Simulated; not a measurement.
# O6Pb2Fe2, a composed functional: a self-consistent calculation at fixed positions

Program: an electronic-structure code (development build), plane waves with its own PAW datasets. The cell is a known structure type with other elements put in, at an estimated volume. It was generated, and needn't be a real material.

## Input

Lengths are in Å, energies in eV and positions fractional. Keys for the starting density, mixing and convergence are left out.

```yaml
crystal:
  lattice:
    - [2.59220567, 0.0, 0.0]
    - [1.29610333, -4.239446, 0.0]
    - [0.0, 0.0, -6.43102823]
  atoms:
    - { symbol: O, position: [0.073, 0.854, 0.75] }
    - { symbol: O, position: [0.927, 0.146, 0.25] }
    - { symbol: Pb, position: [0.0, 0.0, 0.0] }
    - { symbol: Pb, position: [0.0, 0.0, 0.5] }
    - { symbol: O, position: [0.363, 0.274, 0.559] }
    - { symbol: O, position: [0.637, 0.726, 0.059] }
    - { symbol: O, position: [0.637, 0.726, 0.441] }
    - { symbol: O, position: [0.363, 0.274, 0.941] }
    - { symbol: Fe, position: [0.253, 0.494, 0.25] }
    - { symbol: Fe, position: [0.747, 0.506, 0.75] }
kpoints:
  mp_grid: { grid: [7, 4, 3], shift: [0.5, 0.0, 0.0] }
magnetization:
  spin_polarized: false
scf:
  occupations: { method: methfessel_paxton, width: 0.1828 }
  lower_state_search: "off"
hamiltonian:
  pseudopotentials: { kind: paw }
  xc:
    exchange: { pbe: { weight: 1.0, kappa: 0.994, mu: 0.1692 } }
    correlation: pbe
basis:
  ecutwfc: 420
```

## Result

- Free energy: -35908.9877 eV per cell, -3590.8988 eV per atom (its zero depends on the PAW datasets)
- Energy extrapolated to zero smearing: -35908.9840 eV per cell
- Valence electrons: 96
- k-points at the start of the run: 30
- Spin: not polarised

Electrons near each atom are the smooth valence density's integral over a sphere (radii in Å: O 0.95, Pb 1.40, Fe 1.40). The spheres may overlap, only waves up to 11 Å⁻¹ are summed, and the values aren't ionic charges.

| Atom | Electrons |
|---|---|
| O 1 | 6.39 |
| O 2 | 6.39 |
| Pb 3 | 16.20 |
| Pb 4 | 16.20 |
| O 5 | 6.25 |
| O 6 | 6.25 |
| O 7 | 6.25 |
| O 8 | 6.25 |
| Fe 9 | 16.87 |
| Fe 10 | 16.87 |

Long-wave Fourier components of the smooth valence density, as its integral over the cell times exp(-iG·r), in electrons:

| h k l | d, Å | Re | Im |
|---|---|---|---|
| 0 1 0 | 4.239 | -3.80 | 0.00 |
| 0 1 1 | 3.540 | -1.65 | 0.00 |
| 0 1 -1 | 3.540 | 1.65 | 0.00 |
| 0 0 2 | 3.216 | -3.35 | 0.00 |
| 0 1 2 | 2.562 | 26.7 | 0.00 |
| 0 1 -2 | 2.562 | 26.7 | 0.00 |
| 1 1 0 | 2.479 | 8.50 | 0.00 |
| 1 0 0 | 2.479 | 8.50 | 0.00 |
| 1 0 1 | 2.313 | -12.1 | 0.00 |
| 1 0 -1 | 2.313 | 12.1 | 0.00 |
| 1 1 1 | 2.313 | 12.1 | 0.00 |
| 1 1 -1 | 2.313 | -12.1 | 0.00 |
| 0 2 0 | 2.120 | 13.1 | 0.00 |
| 0 2 1 | 2.013 | -6.08 | 0.00 |

This state isn't known to be the ground state.
